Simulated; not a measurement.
# Mg2Al2F10, a composed functional: a self-consistent calculation at fixed positions

Program: an electronic-structure code (development build), plane waves with its own PAW datasets. The cell is a slab in vacuum. It was generated, and needn't be a real material.

## Input

Lengths are in Å, energies in eV and positions fractional. Keys for the starting density, mixing and convergence are left out.

```yaml
crystal:
  lattice:
    - [5.110339, 0.0, 0.0]
    - [1.367541, 4.957118, 0.0]
    - [0.0, 0.0, 22.77028461]
  atoms:
    - { symbol: Mg, position: [0.905669, 0.940981, 0.42132433] }
    - { symbol: Mg, position: [0.73307, 0.75944, 0.55121997] }
    - { symbol: Al, position: [0.355871, 0.326394, 0.48739963] }
    - { symbol: Al, position: [0.077881, 0.17468, 0.62670647] }
    - { symbol: F, position: [0.726923, 0.755988, 0.37329353] }
    - { symbol: F, position: [0.563153, 0.489884, 0.50839261] }
    - { symbol: F, position: [0.135368, 0.086683, 0.43748032] }
    - { symbol: F, position: [0.958775, 0.924372, 0.58292843] }
    - { symbol: F, position: [0.458902, 0.428345, 0.41522164] }
    - { symbol: F, position: [0.195427, 0.216933, 0.54904055] }
    - { symbol: F, position: [0.068157, 0.591118, 0.48798788] }
    - { symbol: F, position: [0.871879, 0.433878, 0.61819532] }
    - { symbol: F, position: [0.660282, 0.021765, 0.48521619] }
    - { symbol: F, position: [0.423278, 0.866528, 0.62081352] }
kpoints:
  mp_grid: { grid: [4, 4, 1], shift: [0.0, 0.0, 0.0] }
magnetization:
  spin_polarized: false
scf:
  occupations: { method: fermi_dirac }
  lower_state_search: "off"
hamiltonian:
  pseudopotentials: { kind: paw }
  xc: { exchange: b88, correlation: lyp }
efield:
  axis: 3
  dipole_correction: true
  amplitude: 0.017
basis:
  ecutwfc: 420
```

## Result

- Free energy: -13056.0586 eV per cell, -932.5756 eV per atom (its zero depends on the PAW datasets)
- Energy extrapolated to zero smearing: -13055.9535 eV per cell
- Valence electrons: 96
- k-points at the start of the run: 10
- Spin: not polarised

Electrons near each atom are the smooth valence density's integral over a sphere (radii in Å: Mg 1.40, Al 1.40, F 0.96). The spheres may overlap, only waves up to 11 Å⁻¹ are summed, and the values aren't ionic charges.

| Atom | Electrons |
|---|---|
| Mg 1 | 10.85 |
| Mg 2 | 9.74 |
| Al 3 | 5.16 |
| Al 4 | 4.53 |
| F 5 | 6.59 |
| F 6 | 6.85 |
| F 7 | 6.82 |
| F 8 | 6.81 |
| F 9 | 6.66 |
| F 10 | 6.82 |
| F 11 | 6.81 |
| F 12 | 6.86 |
| F 13 | 6.82 |
| F 14 | 6.67 |

Long-wave Fourier components of the smooth valence density, as its integral over the cell times exp(-iG·r), in electrons:

| h k l | d, Å | Re | Im |
|---|---|---|---|
| 0 0 1 | 22.770 | -84.1 | 3.20 |
| 0 0 2 | 11.385 | 54.0 | -4.05 |
| 0 0 3 | 7.590 | -19.4 | 2.03 |
| 0 0 4 | 5.693 | -6.43 | 1.32 |
| 0 1 0 | 4.957 | 8.07 | 10.5 |
| 1 0 0 | 4.926 | 6.88 | 13.6 |
| 0 1 1 | 4.844 | -6.37 | -8.48 |
| 0 1 -1 | 4.844 | -7.23 | -7.35 |
| 1 0 1 | 4.815 | -4.23 | -9.11 |
| 1 0 -1 | 4.815 | -8.00 | -13.0 |
| 0 0 5 | 4.554 | 16.7 | -3.64 |
| 0 1 2 | 4.545 | 4.05 | 3.06 |
| 0 1 -2 | 4.545 | 2.58 | 0.46 |
| 1 0 2 | 4.521 | 2.34 | 2.14 |

This state isn't known to be the ground state.
